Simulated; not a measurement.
# CSOH2F2, a composed functional: a self-consistent calculation at fixed positions

Program: an electronic-structure code (development build), plane waves with its own PAW datasets. The system is an isolated atom, molecule or cluster in a periodic box.

## Input

Lengths are in Å, energies in eV and positions fractional. Keys for the starting density, mixing and convergence are left out.

```yaml
crystal:
  lattice:
    - [13.937121, 0.0, 0.0]
    - [0.0, 15.757463, 0.0]
    - [0.0, 0.0, 14.187753]
  atoms:
    - { symbol: C, position: [0.489312483, 0.464338413, 0.545000412] }
    - { symbol: S, position: [0.497564987, 0.493035455, 0.420007911] }
    - { symbol: O, position: [0.572439042, 0.570715899, 0.425207759] }
    - { symbol: H, position: [0.427560958, 0.502528745, 0.579992089] }
    - { symbol: H, position: [0.556665951, 0.481401636, 0.566976412] }
    - { symbol: F, position: [0.471833413, 0.378168031, 0.55429974] }
    - { symbol: F, position: [0.533870719, 0.621831969, 0.472654195] }
kpoints:
  mp_grid: { grid: [1, 1, 1], shift: [0, 0, 0] }
magnetization:
  spin_polarized: false
scf:
  occupations: { method: fixed }
hamiltonian:
  pseudopotentials: { kind: paw }
  xc: { exchange: pbe, correlation: pbe, exx: { coeff: 0.234 } }
basis:
  ecutwfc: 420
```

## Result

- Free energy: -3361.3571 eV per cell, -480.1939 eV per atom (its zero depends on the PAW datasets)
- Valence electrons: 32
- k-points at the start of the run: 1
- Spin: not polarised

Electrons near each atom are the smooth valence density's integral over a sphere (radii in Å: C 1.06, S 1.32, O 0.95, H 0.66, F 0.96). The spheres may overlap, only waves up to 11 Å⁻¹ are summed, and the values aren't ionic charges.

| Atom | Electrons |
|---|---|
| C 1 | 4.70 |
| S 2 | 6.09 |
| O 3 | 6.46 |
| H 4 | 0.80 |
| H 5 | 0.97 |
| F 6 | 6.83 |
| F 7 | 7.28 |

Long-wave Fourier components of the smooth valence density, as its integral over the cell times exp(-iG·r), in electrons:

| h k l | d, Å | Re | Im |
|---|---|---|---|
| 0 1 0 | 15.758 | -26.9 | 1.27 |
| 0 0 1 | 14.188 | -29.1 | -2.45 |
| 1 0 0 | 13.937 | -30.3 | 2.40 |
| 0 1 1 | 10.544 | 28.0 | 1.20 |
| 0 1 -1 | 10.544 | 20.6 | -3.74 |
| 1 1 0 | 10.440 | 22.4 | -3.04 |
| 1 -1 0 | 10.440 | 28.3 | -1.10 |
| 1 0 1 | 9.943 | 29.5 | -0.04 |
| 1 0 -1 | 9.943 | 25.7 | -4.32 |
| 1 1 1 | 8.409 | -25.3 | 1.05 |
| 1 1 -1 | 8.409 | -15.1 | 4.69 |
| 1 -1 1 | 8.409 | -23.8 | -1.70 |
| 1 -1 -1 | 8.409 | -27.6 | 3.42 |
| 0 2 0 | 7.879 | 14.3 | -2.13 |

This state isn't known to be the ground state.
